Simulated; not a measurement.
# Pd2Ir, PBE with spin-orbit coupling: a self-consistent calculation at fixed positions

Program: an electronic-structure code (development build), plane waves with its own PAW datasets. The cell is a known structure type with other elements put in, at an estimated volume. It was generated, and needn't be a real material.

## Input

Lengths are in Å, energies in eV and positions fractional. Keys for the starting density, mixing and convergence are left out.

```yaml
crystal:
  lattice:
    - [3.106636, 0.0, 0.0]
    - [-1.553318, 2.690429, 0.0]
    - [0.0, 0.0, 5.057043]
  atoms:
    - { symbol: Pd, position: [0.6667, 0.3333, 0.803], spin: 1, spin_axis: [0.0, 0.0, 1.0] }
    - { symbol: Pd, position: [0.3333, 0.6667, 0.254], spin: 1, spin_axis: [0.0, 0.0, 1.0] }
    - { symbol: Ir, position: [0.0, 0.0, 0.027], spin: 1, spin_axis: [0.0, 0.0, 1.0] }
kpoints:
  mp_grid: { grid: [7, 7, 4], shift: [0.0, 0.0, 0.0] }
magnetization:
  noncollinear: true
  spin_orbit: true
scf:
  occupations: { method: methfessel_paxton, width: 0.0563 }
hamiltonian:
  pseudopotentials: { kind: paw_fr }
  xc: pbe
basis:
  ecutwfc: 420
```

## Result

- Free energy: -25904.7077 eV per cell, -8634.9026 eV per atom (its zero depends on the PAW datasets)
- Energy extrapolated to zero smearing: -25904.7075 eV per cell
- Valence electrons: 53
- k-points at the start of the run: 105
- Spin: spinor wavefunctions, with every site's spin moment under 0.01 μB

Electrons near each atom are the smooth valence density's integral over a sphere (radii in Å: Pd 1.40, Ir 1.40). The spheres may overlap, only waves up to 11 Å⁻¹ are summed, and the values aren't ionic charges.

| Atom | Electrons |
|---|---|
| Pd 1 | 18.80 |
| Pd 2 | 18.75 |
| Ir 3 | 18.48 |

Long-wave Fourier components of the smooth valence density, as its integral over the cell times exp(-iG·r), in electrons:

| h k l | d, Å | Re | Im |
|---|---|---|---|
| 0 0 1 | 5.057 | 18.3 | -3.18 |
| 1 0 0 | 2.690 | -1.67 | 0.00 |
| 0 1 0 | 2.690 | -1.67 | 0.00 |
| 1 -1 0 | 2.690 | -1.68 | 0.00 |
| 0 0 2 | 2.529 | -9.89 | 3.86 |
| 0 1 1 | 2.375 | 21.7 | -3.85 |
| 0 1 -1 | 2.375 | -9.68 | -1.82 |
| 1 0 1 | 2.375 | -9.68 | 1.82 |
| 1 0 -1 | 2.375 | 21.7 | 3.85 |
| 1 -1 1 | 2.375 | 21.6 | -3.85 |
| 1 -1 -1 | 2.375 | -9.67 | -1.82 |
| 0 1 2 | 1.843 | 13.6 | -5.01 |
| 0 1 -2 | 1.843 | 7.07 | 2.55 |
| 1 0 2 | 1.843 | 7.07 | -2.55 |

This state isn't known to be the ground state.
